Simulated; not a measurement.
# Zn2Fe4O8, PBE: a self-consistent calculation at fixed positions

Program: an electronic-structure code (development build), plane waves with its own PAW datasets. The cell is a known structure type with other elements put in, at an estimated volume. It was generated, and needn't be a real material.

## Input

Lengths are in Å, energies in eV and positions fractional. Keys for the starting density, mixing and convergence are left out.

```yaml
crystal:
  lattice:
    - [0.0, 4.12907434, 4.12907434]
    - [4.12907434, 0.0, 4.12907434]
    - [4.12907434, 4.12907434, 0.0]
  atoms:
    - { symbol: Zn, position: [0.125, 0.125, 0.125] }
    - { symbol: Zn, position: [0.875, 0.875, 0.875] }
    - { symbol: Fe, position: [0.5, 0.5, 0.5] }
    - { symbol: Fe, position: [0.0, 0.5, 0.5] }
    - { symbol: Fe, position: [0.5, 0.5, 0.0] }
    - { symbol: Fe, position: [0.5, 0.0, 0.5] }
    - { symbol: O, position: [0.2613, 0.2613, 0.2613] }
    - { symbol: O, position: [0.2839, 0.7387, 0.7387] }
    - { symbol: O, position: [0.2613, 0.2613, 0.7161] }
    - { symbol: O, position: [0.7387, 0.2839, 0.7387] }
    - { symbol: O, position: [0.7161, 0.2613, 0.2613] }
    - { symbol: O, position: [0.7387, 0.7387, 0.7387] }
    - { symbol: O, position: [0.2613, 0.7161, 0.2613] }
    - { symbol: O, position: [0.7387, 0.7387, 0.2839] }
kpoints:
  mp_grid: { grid: [4, 4, 4], shift: [0.0, 0.0, 0.0] }
magnetization:
  spin_polarized: true
scf:
  occupations: { method: tetrahedron }
hamiltonian:
  pseudopotentials: { kind: paw }
  xc: pbe
basis:
  ecutwfc: 420
```

## Result

- Free energy: -29097.2856 eV per cell, -2078.3775 eV per atom (its zero depends on the PAW datasets)
- Valence electrons: 136
- k-points at the start of the run: 8
- Spin: collinear
- Total spin moment of the cell: about 4.0 μB

Electrons near each atom are the smooth valence density's integral over a sphere (radii in Å: Zn 1.40, Fe 1.40, O 0.95). The spheres may overlap, only waves up to 11 Å⁻¹ are summed, and the values aren't ionic charges. The spin moments are the program's own, from other spheres that don't overlap.

| Atom | Electrons | Spin moment, μB |
|---|---|---|
| Zn 1 | 11.87 | 0.00 |
| Zn 2 | 11.87 | 0.00 |
| Fe 3 | 16.44 | 0.92 |
| Fe 4 | 16.44 | 0.92 |
| Fe 5 | 16.44 | 0.92 |
| Fe 6 | 16.44 | 0.92 |
| O 7 | 5.70 | 0.00 |
| O 8 | 5.70 | 0.00 |
| O 9 | 5.70 | 0.00 |
| O 10 | 5.70 | 0.00 |
| O 11 | 5.70 | 0.00 |
| O 12 | 5.70 | 0.00 |
| O 13 | 5.70 | 0.00 |
| O 14 | 5.70 | 0.00 |

Long-wave Fourier components of the smooth valence density, as its integral over the cell times exp(-iG·r), in electrons:

| h k l | d, Å | Re | Im |
|---|---|---|---|
| 0 0 1 | 4.768 | -17.6 | 0.00 |
| 0 1 0 | 4.768 | -17.6 | 0.00 |
| 1 0 0 | 4.768 | -17.6 | 0.00 |
| 1 1 1 | 4.768 | 17.6 | 0.00 |
| 1 2 1 | 2.920 | -17.2 | 0.00 |
| 2 1 1 | 2.920 | -17.2 | 0.00 |
| 0 1 -1 | 2.920 | 17.2 | 0.00 |
| 1 0 -1 | 2.920 | 17.2 | 0.00 |
| 1 1 2 | 2.920 | -17.2 | 0.00 |
| 1 -1 0 | 2.920 | 17.2 | 0.00 |
| 0 1 2 | 2.490 | -29.7 | 0.00 |
| 0 2 1 | 2.490 | -29.7 | 0.00 |
| 1 0 2 | 2.490 | -29.7 | 0.00 |
| 1 1 -1 | 2.490 | 29.7 | 0.00 |

This state isn't known to be the ground state.
